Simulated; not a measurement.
# Dy2Cr2O8, PBE: a self-consistent calculation at fixed positions

Program: an electronic-structure code (development build), plane waves with its own PAW datasets. The cell is a known structure type with other elements put in, then strained and with its atoms displaced. It was generated, and needn't be a real material.

## Input

Lengths are in Å, energies in eV and positions fractional. Keys for the starting density, mixing and convergence are left out.

```yaml
crystal:
  lattice:
    - [-3.508586, 3.508193, 3.071792]
    - [3.492088, -3.4975, 3.040973]
    - [3.481986, 3.4709, -3.059672]
  atoms:
    - { symbol: Dy, position: [0.013082, 0.010368, 0.000327] }
    - { symbol: Dy, position: [0.745726, 0.254017, 0.511627] }
    - { symbol: Cr, position: [0.493849, 0.49857, 0.996894] }
    - { symbol: Cr, position: [0.228376, 0.737549, 0.487111] }
    - { symbol: O, position: [0.485972, 0.311515, 0.172585] }
    - { symbol: O, position: [0.10644, 0.401233, 0.323689] }
    - { symbol: O, position: [0.132384, 0.306318, 0.796913] }
    - { symbol: O, position: [0.0886, 0.782434, 0.690149] }
    - { symbol: O, position: [0.210414, 0.913019, 0.315878] }
    - { symbol: O, position: [0.670946, 0.497919, 0.816364] }
    - { symbol: O, position: [0.599266, 0.911842, 0.664628] }
    - { symbol: O, position: [0.667512, 0.842164, 0.167584] }
kpoints:
  mp_grid: { grid: [4, 4, 4], shift: [0.0, 0.5, 0.0] }
magnetization:
  spin_polarized: false
scf:
  occupations: { method: fermi_dirac }
  lower_state_search: "off"
hamiltonian:
  pseudopotentials: { kind: paw }
  xc: pbe
basis:
  ecutwfc: 420
```

## Result

- Free energy: -32507.8239 eV per cell, -2708.9853 eV per atom (its zero depends on the PAW datasets)
- Energy extrapolated to zero smearing: -32507.0633 eV per cell
- Valence electrons: 116
- k-points at the start of the run: 32
- Spin: not polarised

Electrons near each atom are the smooth valence density's integral over a sphere (radii in Å: Dy 1.40, Cr 1.40, O 0.95). The spheres may overlap, only waves up to 11 Å⁻¹ are summed, and the values aren't ionic charges.

| Atom | Electrons |
|---|---|
| Dy 1 | 18.18 |
| Dy 2 | 18.02 |
| Cr 3 | 16.86 |
| Cr 4 | 17.00 |
| O 5 | 5.78 |
| O 6 | 5.82 |
| O 7 | 5.77 |
| O 8 | 5.80 |
| O 9 | 5.80 |
| O 10 | 5.78 |
| O 11 | 5.71 |
| O 12 | 5.82 |

Long-wave Fourier components of the smooth valence density, as the integral over the cell of the density times exp(-iG·r), in electrons:

| h k l | d, Å | Re | Im |
|---|---|---|---|
| 1 -1 0 | 4.952 | 3.00 | -1.48 |
| 0 0 1 | 4.914 | -0.31 | 1.05 |
| 1 0 -1 | 4.609 | 4.54 | -3.81 |
| 1 0 0 | 4.606 | 4.38 | -0.36 |
| 0 1 -1 | 4.590 | 2.08 | 1.74 |
| 0 1 0 | 4.585 | 2.82 | -3.58 |
| 1 -1 1 | 3.490 | 54.2 | -0.26 |
| 1 -1 -1 | 3.487 | 54.2 | 0.52 |
| 1 1 -1 | 3.056 | -3.39 | -4.73 |
| 2 -1 -1 | 2.792 | -4.37 | -4.16 |
| 2 -1 0 | 2.792 | -4.54 | 0.27 |
| 1 -2 1 | 2.780 | -2.92 | -3.66 |
| 1 -2 0 | 2.778 | -2.93 | 3.16 |
| 1 0 -2 | 2.775 | -7.96 | -3.99 |

This state isn't known to be the ground state. Spin polarisation was switched off, and a magnetic state may lie much lower.
